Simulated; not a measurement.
# Al2Te2, HSE06 with spin-orbit coupling: a self-consistent calculation at fixed positions

Program: an electronic-structure code (development build), plane waves with its own PAW datasets. The cell is a known structure type with other elements put in, at an estimated volume. It was generated, and needn't be a real material.

## Input

Lengths are in Å, energies in eV and positions fractional. Keys for the starting density, mixing and convergence are left out.

```yaml
crystal:
  lattice:
    - [2.211148, 3.829815, 0.0]
    - [-2.211148, 3.829815, 0.0]
    - [0.0, 0.0, 7.171554]
  atoms:
    - { symbol: Al, position: [0.33333, 0.33334, 0.0] }
    - { symbol: Al, position: [0.66666, 0.66667, 0.5] }
    - { symbol: Te, position: [0.33333, 0.33334, 0.385] }
    - { symbol: Te, position: [0.66666, 0.66667, 0.885] }
kpoints:
  mp_grid: { grid: [3, 3, 2], shift: [0, 0, 0] }
magnetization:
  noncollinear: true
  spin_orbit: true
scf:
  occupations: { method: methfessel_paxton, width: 0.0253 }
hamiltonian:
  pseudopotentials: { kind: paw_fr }
  xc: hse06
basis:
  ecutwfc: 420
```

## Result

The hybrid ran on the mesh above. Its free energy and density were then corrected to a 5×5×3 mesh, by adding the change that a PBE run showed between the two meshes.

- Free energy: -15039.9154 eV per cell, -3759.9788 eV per atom (its zero depends on the PAW datasets)
- Valence electrons: 38
- k-points at the start of the run: 6
- Spin: spinor wavefunctions, with every site's spin moment under 0.01 μB

Electrons near each atom are the smooth valence density's integral over a sphere (radii in Å: Al 1.40, Te 1.40). The spheres may overlap, only waves up to 11 Å⁻¹ are summed, and the values aren't ionic charges.

| Atom | Electrons |
|---|---|
| Al 1 | 1.99 |
| Al 2 | 1.99 |
| Te 3 | 14.20 |
| Te 4 | 14.20 |

Long-wave Fourier components of the smooth valence density, as its integral over the cell times exp(-iG·r), in electrons:

| h k l | d, Å | Re | Im |
|---|---|---|---|
| 1 1 0 | 3.830 | -12.2 | 0.00 |
| 0 1 0 | 3.830 | -12.2 | 0.00 |
| 1 0 0 | 3.830 | -12.2 | 0.00 |
| 0 0 2 | 3.586 | 4.41 | 21.4 |
| 0 1 1 | 3.378 | -11.8 | 12.2 |
| 0 1 -1 | 3.378 | 11.8 | 12.2 |
| 1 0 1 | 3.378 | -11.8 | 12.2 |
| 1 0 -1 | 3.378 | 11.8 | 12.2 |
| 1 1 1 | 3.378 | 11.8 | -12.2 |
| 1 1 -1 | 3.378 | -11.8 | -12.2 |
| 0 1 2 | 2.618 | -1.26 | -8.17 |
| 0 1 -2 | 2.618 | -1.26 | 8.17 |
| 1 0 2 | 2.618 | -1.26 | -8.17 |
| 1 0 -2 | 2.618 | -1.26 | 8.17 |

This state isn't known to be the ground state.
